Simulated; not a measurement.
# B8C2O2Cl12, r2SCAN: a self-consistent calculation at fixed positions

Program: an electronic-structure code (development build), plane waves with its own PAW datasets. The cell is disordered. It was generated, and needn't be a real material.

## Input

Lengths are in Å, energies in eV and positions fractional. Keys for the starting density, mixing and convergence are left out.

```yaml
crystal:
  lattice:
    - [8.892913, -1.090896, -0.470479]
    - [0.882542, 7.658411, -0.20296]
    - [-0.503419, 0.576334, 8.810342]
  atoms:
    - { symbol: B, position: [0.570574, 0.58448, 0.222514] }
    - { symbol: B, position: [0.322066, 0.358365, 0.249787] }
    - { symbol: B, position: [0.036225, 0.83968, 0.003066] }
    - { symbol: B, position: [0.044541, 0.180426, 0.546667] }
    - { symbol: B, position: [0.854924, 0.479533, 0.516248] }
    - { symbol: B, position: [0.639149, 0.71851, 0.833828] }
    - { symbol: B, position: [0.264638, 0.810198, 0.639491] }
    - { symbol: B, position: [0.60507, 0.739063, 0.512358] }
    - { symbol: C, position: [0.41337, 0.490157, 0.623302] }
    - { symbol: C, position: [0.438837, 0.063854, 0.13155] }
    - { symbol: O, position: [0.023237, 0.918375, 0.349908] }
    - { symbol: O, position: [0.744085, 0.866926, 0.279329] }
    - { symbol: Cl, position: [0.236411, 0.105262, 0.843301] }
    - { symbol: Cl, position: [0.676506, 0.093621, 0.633175] }
    - { symbol: Cl, position: [0.71916, 0.045404, 0.991268] }
    - { symbol: Cl, position: [0.036496, 0.208625, 0.096162] }
    - { symbol: Cl, position: [0.814801, 0.393431, 0.840107] }
    - { symbol: Cl, position: [0.933416, 0.813045, 0.67044] }
    - { symbol: Cl, position: [0.492082, 0.373059, 0.944581] }
    - { symbol: Cl, position: [0.018526, 0.568465, 0.249188] }
    - { symbol: Cl, position: [0.700416, 0.23107, 0.297948] }
    - { symbol: Cl, position: [0.140195, 0.4913, 0.776458] }
    - { symbol: Cl, position: [0.35409, 0.742451, 0.973114] }
    - { symbol: Cl, position: [0.313477, 0.789279, 0.314795] }
kpoints:
  mp_grid: { grid: [2, 3, 2], shift: [0.0, 0.5, 0.5] }
magnetization:
  spin_polarized: false
scf:
  occupations: { method: fermi_dirac }
  lower_state_search: "off"
hamiltonian:
  pseudopotentials: { kind: paw }
  xc: r2scan
total_charge: -1
basis:
  ecutwfc: 500
```

## Result

- Free energy: -15833.7937 eV per cell, -659.7414 eV per atom (its zero depends on the PAW datasets)
- Energy extrapolated to zero smearing: -15833.3984 eV per cell
- Valence electrons: 129
- k-points at the start of the run: 6
- Spin: not polarised

Electrons near each atom are the smooth valence density's integral over a sphere (radii in Å: B 1.15, C 1.06, O 0.95, Cl 1.28). The spheres may overlap, only waves up to 11 Å⁻¹ are summed, and the values aren't ionic charges.

| Atom | Electrons |
|---|---|
| B 1 | 1.75 |
| B 2 | 1.72 |
| B 3 | 1.69 |
| B 4 | 1.69 |
| B 5 | 1.73 |
| B 6 | 1.74 |
| B 7 | 1.74 |
| B 8 | 1.76 |
| C 9 | 2.79 |
| C 10 | 2.71 |
| O 11 | 5.14 |
| O 12 | 5.15 |
| Cl 13 | 6.01 |
| Cl 14 | 5.98 |
| Cl 15 | 5.93 |
| Cl 16 | 5.97 |
| Cl 17 | 6.00 |
| Cl 18 | 6.03 |
| Cl 19 | 5.99 |
| Cl 20 | 5.99 |
| Cl 21 | 5.98 |
| Cl 22 | 5.98 |
| Cl 23 | 6.03 |
| Cl 24 | 6.01 |

Long-wave Fourier components of the smooth valence density, as its integral over the cell times exp(-iG·r), in electrons:

| h k l | d, Å | Re | Im |
|---|---|---|---|
| 1 0 0 | 8.911 | 5.16 | 4.17 |
| 0 0 1 | 8.779 | 11.0 | -1.18 |
| 0 1 0 | 7.708 | 6.05 | 2.14 |
| 1 0 -1 | 6.653 | -8.96 | -5.57 |
| 1 0 1 | 5.919 | -3.71 | -7.44 |
| 0 1 1 | 5.885 | 4.47 | -18.3 |
| 1 -1 0 | 5.836 | -7.65 | 5.11 |
| 1 1 0 | 5.823 | 10.2 | 9.14 |
| 0 1 -1 | 5.704 | -6.52 | -3.29 |
| 1 -1 -1 | 5.101 | -3.51 | -0.73 |
| 1 1 -1 | 4.974 | -1.16 | -2.86 |
| 1 1 1 | 4.740 | -1.14 | -8.54 |
| 1 -1 1 | 4.650 | 0.39 | 4.88 |
| 2 0 0 | 4.455 | -3.99 | -2.16 |

This state isn't known to be the ground state.
